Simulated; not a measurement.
# LiTlZn2, PBE: a self-consistent calculation at fixed positions

Program: an electronic-structure code (development build), plane waves with its own PAW datasets. The cell is a known structure type with other elements put in, then strained and with its atoms displaced. It was generated, and needn't be a real material.

## Input

Lengths are in Å, energies in eV and positions fractional. Keys for the starting density, mixing and convergence are left out.

```yaml
crystal:
  lattice:
    - [-0.055763, 3.253416, 3.257549]
    - [3.25137, -0.058223, 3.260009]
    - [3.183856, 3.188362, 0.009291]
  atoms:
    - { symbol: Li, position: [0.501227, 0.516973, 0.452659] }
    - { symbol: Tl, position: [0.994898, 0.981016, 0.030851] }
    - { symbol: Zn, position: [0.245493, 0.204727, 0.238407] }
    - { symbol: Zn, position: [0.793247, 0.702821, 0.759989] }
kpoints:
  mp_grid: { grid: [5, 5, 5], shift: [0.0, 0.0, 0.0] }
magnetization:
  spin_polarized: false
scf:
  occupations: { method: fermi_dirac }
  lower_state_search: "off"
hamiltonian:
  pseudopotentials: { kind: paw }
  xc: pbe
basis:
  ecutwfc: 420
```

## Result

- Free energy: -18286.3943 eV per cell, -4571.5986 eV per atom (its zero depends on the PAW datasets)
- Energy extrapolated to zero smearing: -18286.3697 eV per cell
- Valence electrons: 40
- k-points at the start of the run: 63
- Spin: not polarised

Electrons near each atom are the smooth valence density's integral over a sphere (radii in Å: Li 1.40, Tl 1.40, Zn 1.40). The spheres may overlap, only waves up to 11 Å⁻¹ are summed, and the values aren't ionic charges.

| Atom | Electrons |
|---|---|
| Li 1 | 2.73 |
| Tl 2 | 11.49 |
| Zn 3 | 11.21 |
| Zn 4 | 11.19 |

Long-wave Fourier components of the smooth valence density, as its integral over the cell times exp(-iG·r), in electrons:

| h k l | d, Å | Re | Im |
|---|---|---|---|
| 0 1 0 | 3.802 | 6.34 | 1.24 |
| 1 0 0 | 3.798 | 9.29 | -0.06 |
| 1 1 1 | 3.712 | 2.52 | -1.41 |
| 0 0 1 | 3.698 | 7.56 | -2.23 |
| 1 1 0 | 3.254 | -7.84 | -2.04 |
| 1 0 1 | 3.248 | -7.82 | 1.37 |
| 0 1 1 | 3.244 | -7.44 | -5.30 |
| 1 -1 0 | 2.340 | 19.5 | -5.97 |
| 1 2 1 | 2.302 | 18.8 | 6.70 |
| 2 1 1 | 2.301 | 19.6 | 0.91 |
| 0 1 -1 | 2.296 | 19.5 | 4.83 |
| 1 0 -1 | 2.293 | 20.1 | -1.18 |
| 1 1 2 | 2.253 | 19.1 | 2.03 |
| 2 0 1 | 1.980 | -2.19 | 0.17 |

This state isn't known to be the ground state.
